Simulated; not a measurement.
# Sr8N4Br4, r2SCAN: a self-consistent calculation at fixed positions

Program: an electronic-structure code (development build), plane waves with its own PAW datasets. The cell is strained, with displaced atoms. It was generated, and needn't be a real material.

## Input

Lengths are in Å, energies in eV and positions fractional. Keys for the starting density, mixing and convergence are left out.

```yaml
crystal:
  lattice:
    - [5.985507, 3.45078, -0.003643]
    - [-3.993617, 6.907239, -0.024328]
    - [3.999864, -2.324803, 7.372408]
  atoms:
    - { symbol: Sr, position: [0.279588, 0.093655, 0.672513] }
    - { symbol: Sr, position: [0.286454, 0.596199, 0.672747] }
    - { symbol: Sr, position: [0.77819, 0.365066, 0.70965] }
    - { symbol: Sr, position: [0.775384, 0.818632, 0.673833] }
    - { symbol: Sr, position: [0.232922, 0.161477, 0.317813] }
    - { symbol: Sr, position: [0.224148, 0.644145, 0.305838] }
    - { symbol: Sr, position: [0.742047, 0.394684, 0.301358] }
    - { symbol: Sr, position: [0.731685, 0.929995, 0.331575] }
    - { symbol: "N", position: [0.014743, 0.011848, 0.518479] }
    - { symbol: "N", position: [0.011892, 0.486241, 0.499314] }
    - { symbol: "N", position: [0.495938, 0.257441, 0.507182] }
    - { symbol: "N", position: [0.48471, 0.757357, 0.499275] }
    - { symbol: Br, position: [0.000998, 0.996063, 0.993552] }
    - { symbol: Br, position: [0.995006, 0.497877, 0.005221] }
    - { symbol: Br, position: [0.477211, 0.24168, 0.998639] }
    - { symbol: Br, position: [0.505835, 0.748844, 0.993574] }
kpoints:
  mp_grid: { grid: [3, 3, 3], shift: [0.5, 0.5, 0.5] }
magnetization:
  spin_polarized: false
scf:
  occupations: { method: gaussian, width: 0.201 }
  lower_state_search: "off"
hamiltonian:
  pseudopotentials: { kind: paw }
  xc: r2scan
basis:
  ecutwfc: 500
```

## Result

- Free energy: -41175.2603 eV per cell, -2573.4538 eV per atom (its zero depends on the PAW datasets)
- Energy extrapolated to zero smearing: -41175.2603 eV per cell
- Valence electrons: 128
- k-points at the start of the run: 14
- Spin: not polarised

Electrons near each atom are the smooth valence density's integral over a sphere (radii in Å: Sr 1.40, N 1.02, Br 1.40). The spheres may overlap, only waves up to 11 Å⁻¹ are summed, and the values aren't ionic charges.

| Atom | Electrons |
|---|---|
| Sr 1 | 8.16 |
| Sr 2 | 8.12 |
| Sr 3 | 8.06 |
| Sr 4 | 8.07 |
| Sr 5 | 8.10 |
| Sr 6 | 8.07 |
| Sr 7 | 8.05 |
| Sr 8 | 8.07 |
| N 9 | 4.66 |
| N 10 | 4.70 |
| N 11 | 4.68 |
| N 12 | 4.67 |
| Br 13 | 6.15 |
| Br 14 | 6.17 |
| Br 15 | 6.16 |
| Br 16 | 6.16 |

Long-wave Fourier components of the smooth valence density, as the integral over the cell of the density times exp(-iG·r), in electrons:

| h k l | d, Å | Re | Im |
|---|---|---|---|
| 0 0 1 | 7.361 | -22.9 | 0.77 |
| 0 1 -1 | 7.033 | 1.07 | 0.11 |
| 0 1 0 | 6.997 | -1.40 | -1.42 |
| 1 0 0 | 6.596 | 0.25 | -1.78 |
| 1 0 1 | 5.854 | -0.36 | 1.13 |
| 1 -1 1 | 5.192 | 1.66 | 1.03 |
| 1 1 0 | 5.181 | -2.00 | -1.51 |
| 1 1 -1 | 4.503 | -2.02 | -0.55 |
| 1 -1 0 | 4.492 | -0.20 | -0.04 |
| 1 0 -1 | 4.315 | 1.08 | 2.86 |
| 0 1 -2 | 4.192 | 1.49 | 0.26 |
| 0 1 1 | 4.169 | -3.27 | -0.72 |
| 1 -1 2 | 4.031 | 0.81 | 0.09 |
| 1 1 1 | 4.012 | 3.77 | -0.96 |

This state isn't known to be the ground state.
